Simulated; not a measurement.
# SiPtCaSn, r2SCAN: a self-consistent calculation at fixed positions

Program: an electronic-structure code (development build), plane waves with its own PAW datasets. The cell is a known structure type with other elements put in, then strained and with its atoms displaced. It was generated, and needn't be a real material.

## Input

Lengths are in Å, energies in eV and positions fractional. Keys for the starting density, mixing and convergence are left out.

```yaml
crystal:
  lattice:
    - [0.074422, 3.4239, 3.459506]
    - [3.436429, 0.073932, 3.459996]
    - [3.531148, 3.519109, -0.020787]
  atoms:
    - { symbol: Si, position: [0.469155, 0.52944, 0.476293] }
    - { symbol: Pt, position: [0.268869, 0.259803, 0.268003] }
    - { symbol: Ca, position: [0.796753, 0.749633, 0.714948] }
    - { symbol: Sn, position: [0.987427, 0.001255, 0.012975] }
kpoints:
  mp_grid: { grid: [5, 5, 5], shift: [0.5, 0.0, 0.0] }
magnetization:
  spin_polarized: false
scf:
  occupations: { method: fermi_dirac }
  lower_state_search: "off"
hamiltonian:
  pseudopotentials: { kind: paw }
  xc: r2scan
basis:
  ecutwfc: 500
```

## Result

- Free energy: -21036.7620 eV per cell, -5259.1905 eV per atom (its zero depends on the PAW datasets)
- Energy extrapolated to zero smearing: -21036.7385 eV per cell
- Valence electrons: 46
- k-points at the start of the run: 63
- Spin: not polarised

Electrons near each atom are the smooth valence density's integral over a sphere (radii in Å: Si 1.40, Pt 1.40, Ca 1.40, Sn 1.40). The spheres may overlap, only waves up to 11 Å⁻¹ are summed, and the values aren't ionic charges.

| Atom | Electrons |
|---|---|
| Si 1 | 3.04 |
| Pt 2 | 16.85 |
| Ca 3 | 8.64 |
| Sn 4 | 12.30 |

Long-wave Fourier components of the smooth valence density, as its integral over the cell times exp(-iG·r), in electrons:

| h k l | d, Å | Re | Im |
|---|---|---|---|
| 0 0 1 | 4.065 | 5.04 | -7.82 |
| 1 1 1 | 4.033 | 11.5 | 5.65 |
| 0 1 0 | 3.918 | 7.20 | -6.25 |
| 1 0 0 | 3.917 | 8.45 | -6.34 |
| 1 1 0 | 3.470 | -7.47 | 4.70 |
| 0 1 1 | 3.443 | -7.58 | -0.16 |
| 1 0 1 | 3.431 | -7.60 | 3.74 |
| 1 1 2 | 2.493 | 20.0 | -3.33 |
| 1 0 -1 | 2.451 | 19.6 | -1.20 |
| 0 1 -1 | 2.447 | 20.2 | -0.19 |
| 1 2 1 | 2.437 | 19.7 | -3.48 |
| 2 1 1 | 2.433 | 19.1 | -4.50 |
| 1 -1 0 | 2.373 | 19.2 | -1.09 |
| 0 1 2 | 2.110 | 9.06 | 2.17 |

This state isn't known to be the ground state.
